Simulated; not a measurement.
# Cr3O8ClPb4, a composed functional: a self-consistent calculation at fixed positions

Program: an electronic-structure code (development build), plane waves with its own PAW datasets. The cell is a known structure type with other elements put in, at an estimated volume. It was generated, and needn't be a real material.

## Input

Lengths are in Å, energies in eV and positions fractional. Keys for the starting density, mixing and convergence are left out.

```yaml
crystal:
  lattice:
    - [3.89324336, 0.0, 0.0]
    - [0.0, 3.89324336, 0.0]
    - [0.0, 0.0, 15.22295082]
  atoms:
    - { symbol: Cr, position: [0.0, 0.0, 0.5] }
    - { symbol: O, position: [0.0, 0.5, 0.5] }
    - { symbol: O, position: [0.5, 0.0, 0.5] }
    - { symbol: Cl, position: [0.0, 0.0, 0.0] }
    - { symbol: Pb, position: [0.5, 0.5, 0.1201] }
    - { symbol: Pb, position: [0.5, 0.5, 0.8799] }
    - { symbol: Pb, position: [0.5, 0.5, 0.3802] }
    - { symbol: Pb, position: [0.5, 0.5, 0.6198] }
    - { symbol: Cr, position: [0.0, 0.0, 0.244] }
    - { symbol: Cr, position: [0.0, 0.0, 0.756] }
    - { symbol: O, position: [0.0, 0.0, 0.37] }
    - { symbol: O, position: [0.0, 0.0, 0.63] }
    - { symbol: O, position: [0.0, 0.5, 0.212] }
    - { symbol: O, position: [0.5, 0.0, 0.212] }
    - { symbol: O, position: [0.0, 0.5, 0.788] }
    - { symbol: O, position: [0.5, 0.0, 0.788] }
kpoints:
  mp_grid: { grid: [5, 5, 2], shift: [0.0, 0.0, 0.5] }
magnetization:
  spin_polarized: false
scf:
  occupations: { method: fermi_dirac }
  lower_state_search: "off"
hamiltonian:
  pseudopotentials: { kind: paw }
  xc:
    exchange: { pbe: { weight: 1.0, kappa: 1.038, mu: 0.1028 } }
    correlation: lda
basis:
  ecutwfc: 420
```

## Result

- Free energy: -62885.7690 eV per cell, -3930.3606 eV per atom (its zero depends on the PAW datasets)
- Energy extrapolated to zero smearing: -62885.5095 eV per cell
- Valence electrons: 153
- k-points at the start of the run: 6
- Spin: not polarised

Electrons near each atom are the smooth valence density's integral over a sphere (radii in Å: Cr 1.40, O 0.95, Cl 1.28, Pb 1.40). The spheres may overlap, only waves up to 11 Å⁻¹ are summed, and the values aren't ionic charges.

| Atom | Electrons |
|---|---|
| Cr 1 | 14.38 |
| O 2 | 5.69 |
| O 3 | 5.69 |
| Cl 4 | 6.21 |
| Pb 5 | 11.93 |
| Pb 6 | 11.93 |
| Pb 7 | 11.80 |
| Pb 8 | 11.80 |
| Cr 9 | 13.90 |
| Cr 10 | 13.90 |
| O 11 | 5.65 |
| O 12 | 5.65 |
| O 13 | 5.67 |
| O 14 | 5.67 |
| O 15 | 5.67 |
| O 16 | 5.67 |

Long-wave Fourier components of the smooth valence density, as its integral over the cell times exp(-iG·r), in electrons:

| h k l | d, Å | Re | Im |
|---|---|---|---|
| 0 0 1 | 15.223 | -20.3 | 0.00 |
| 0 0 2 | 7.612 | -13.0 | 0.00 |
| 0 0 3 | 5.074 | -25.8 | 0.00 |
| 0 1 0 | 3.893 | 9.87 | 0.00 |
| 1 0 0 | 3.893 | 9.87 | 0.00 |
| 0 0 4 | 3.806 | 11.9 | 0.00 |
| 0 1 1 | 3.772 | -12.2 | 0.00 |
| 0 1 -1 | 3.772 | -12.2 | 0.00 |
| 1 0 1 | 3.772 | -12.2 | 0.00 |
| 1 0 -1 | 3.772 | -12.2 | 0.00 |
| 0 1 2 | 3.466 | -8.66 | 0.00 |
| 0 1 -2 | 3.466 | -8.66 | 0.00 |
| 1 0 2 | 3.466 | -8.66 | 0.00 |
| 1 0 -2 | 3.466 | -8.66 | 0.00 |

This state isn't known to be the ground state.
